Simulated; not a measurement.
# Dy4Pb2Ti4, r2SCAN: a self-consistent calculation at fixed positions

Program: an electronic-structure code (development build), plane waves with its own PAW datasets. The cell is a known structure type with other elements put in, at an estimated volume. It was generated, and needn't be a real material.

## Input

Lengths are in Å, energies in eV and positions fractional. Keys for the starting density, mixing and convergence are left out.

```yaml
crystal:
  lattice:
    - [7.78689135, 0.0, 0.0]
    - [0.0, 7.78689135, 0.0]
    - [0.0, 0.0, 3.67434326]
  atoms:
    - { symbol: Dy, position: [0.1726, 0.6726, 0.5], spin: 5.0 }
    - { symbol: Dy, position: [0.3274, 0.1726, 0.5], spin: -5.0 }
    - { symbol: Dy, position: [0.8274, 0.3274, 0.5], spin: 5.0 }
    - { symbol: Dy, position: [0.6726, 0.8274, 0.5], spin: -5.0 }
    - { symbol: Pb, position: [0.0, 0.0, 0.0] }
    - { symbol: Pb, position: [0.5, 0.5, 0.0] }
    - { symbol: Ti, position: [0.3741, 0.8741, 0.0], spin: 1.0 }
    - { symbol: Ti, position: [0.1259, 0.3741, 0.0], spin: -1.0 }
    - { symbol: Ti, position: [0.6259, 0.1259, 0.0], spin: 1.0 }
    - { symbol: Ti, position: [0.8741, 0.6259, 0.0], spin: -1.0 }
kpoints:
  mp_grid: { grid: [3, 3, 5], shift: [0.5, 0.5, 0.0] }
magnetization:
  spin_polarized: true
scf:
  occupations: { method: gaussian, width: 0.1235 }
hamiltonian:
  pseudopotentials: { kind: paw }
  xc: r2scan
basis:
  ecutwfc: 500
```

## Result

- Free energy: -76330.8795 eV per cell, -7633.0879 eV per atom (its zero depends on the PAW datasets)
- Energy extrapolated to zero smearing: -76330.8276 eV per cell
- Valence electrons: 156
- k-points at the start of the run: 23 (the crystal's symmetry wasn't imposed)
- Spin: collinear
- Total spin moment of the cell: about 0.0 μB

Electrons near each atom are the smooth valence density's integral over a sphere (radii in Å: Dy 1.40, Pb 1.40, Ti 1.40). The spheres may overlap, only waves up to 11 Å⁻¹ are summed, and the values aren't ionic charges. The spin moments are the program's own, from other spheres that don't overlap.

| Atom | Electrons | Spin moment, μB |
|---|---|---|
| Dy 1 | 17.97 | 4.94 |
| Dy 2 | 17.97 | -4.94 |
| Dy 3 | 17.97 | 4.98 |
| Dy 4 | 17.97 | -4.98 |
| Pb 5 | 12.17 | 0.00 |
| Pb 6 | 12.17 | 0.00 |
| Ti 7 | 10.92 | -0.58 |
| Ti 8 | 10.92 | 0.58 |
| Ti 9 | 10.92 | 0.79 |
| Ti 10 | 10.92 | -0.79 |

Long-wave Fourier components of the smooth valence density, as its integral over the cell times exp(-iG·r), in electrons:

| h k l | d, Å | Re | Im |
|---|---|---|---|
| 1 1 0 | 5.506 | -12.3 | 0.01 |
| 1 -1 0 | 5.506 | -12.3 | -0.01 |
| 0 2 0 | 3.893 | -14.4 | -0.02 |
| 2 0 0 | 3.893 | -14.4 | 0.00 |
| 0 0 1 | 3.674 | -5.46 | 0.00 |
| 1 2 0 | 3.482 | -17.4 | -0.01 |
| 1 -2 0 | 3.482 | 17.4 | -0.01 |
| 2 1 0 | 3.482 | 17.4 | 0.01 |
| 2 -1 0 | 3.482 | -17.4 | 0.01 |
| 1 1 1 | 3.056 | 11.8 | -0.01 |
| 1 1 -1 | 3.056 | 11.8 | -0.01 |
| 1 -1 1 | 3.056 | 11.8 | 0.01 |
| 1 -1 -1 | 3.056 | 11.8 | 0.01 |
| 2 2 0 | 2.753 | 28.8 | 0.00 |

This state isn't known to be the ground state. An open f shell has many self-consistent states, and a run often ends in a higher one.
